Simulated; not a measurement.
# Ru2, a composed functional: a self-consistent calculation at fixed positions

Program: an electronic-structure code (development build), plane waves with its own PAW datasets. The cell is a known structure type with other elements put in, at an estimated volume. It was generated, and needn't be a real material.

## Input

Lengths are in Å, energies in eV and positions fractional. Keys for the starting density, mixing and convergence are left out.

```yaml
crystal:
  lattice:
    - [1.411869, 2.445429, 0.0]
    - [-1.411869, 2.445429, 0.0]
    - [0.0, 0.0, 4.441708]
  atoms:
    - { symbol: Ru, position: [0.33333, 0.33334, 0.25] }
    - { symbol: Ru, position: [0.66666, 0.66667, 0.75] }
kpoints:
  mp_grid: { grid: [7, 7, 4], shift: [0.0, 0.0, 0.5] }
magnetization:
  spin_polarized: false
scf:
  occupations: { method: fermi_dirac }
  lower_state_search: "off"
hamiltonian:
  pseudopotentials: { kind: paw }
  xc: { exchange: r2scan, correlation: pbesol }
basis:
  ecutwfc: 500
```

## Result

- Free energy: -11796.2421 eV per cell, -5898.1210 eV per atom (its zero depends on the PAW datasets)
- Energy extrapolated to zero smearing: -11796.2006 eV per cell
- Valence electrons: 32
- k-points at the start of the run: 16
- Spin: not polarised

Electrons near each atom are the smooth valence density's integral over a sphere (radii in Å: Ru 1.40). The spheres may overlap, only waves up to 11 Å⁻¹ are summed, and the values aren't ionic charges.

| Atom | Electrons |
|---|---|
| Ru 1 | 15.10 |
| Ru 2 | 15.10 |

Long-wave Fourier components of the smooth valence density, as its integral over the cell times exp(-iG·r), in electrons:

| h k l | d, Å | Re | Im |
|---|---|---|---|
| 0 1 0 | 2.445 | -7.70 | 0.00 |
| 1 0 0 | 2.445 | -7.70 | 0.00 |
| 1 1 0 | 2.445 | -7.70 | 0.00 |
| 0 0 2 | 2.221 | -13.5 | 0.00 |
| 0 1 1 | 2.142 | -11.1 | 0.00 |
| 0 1 -1 | 2.142 | 11.1 | 0.00 |
| 1 0 1 | 2.142 | -11.1 | 0.00 |
| 1 0 -1 | 2.142 | 11.1 | 0.00 |
| 1 1 1 | 2.142 | 11.1 | 0.00 |
| 1 1 -1 | 2.142 | -11.1 | 0.00 |
| 0 1 2 | 1.644 | 3.92 | 0.00 |
| 0 1 -2 | 1.644 | 3.92 | 0.00 |
| 1 0 2 | 1.644 | 3.92 | 0.00 |
| 1 0 -2 | 1.644 | 3.92 | 0.00 |

This state isn't known to be the ground state.
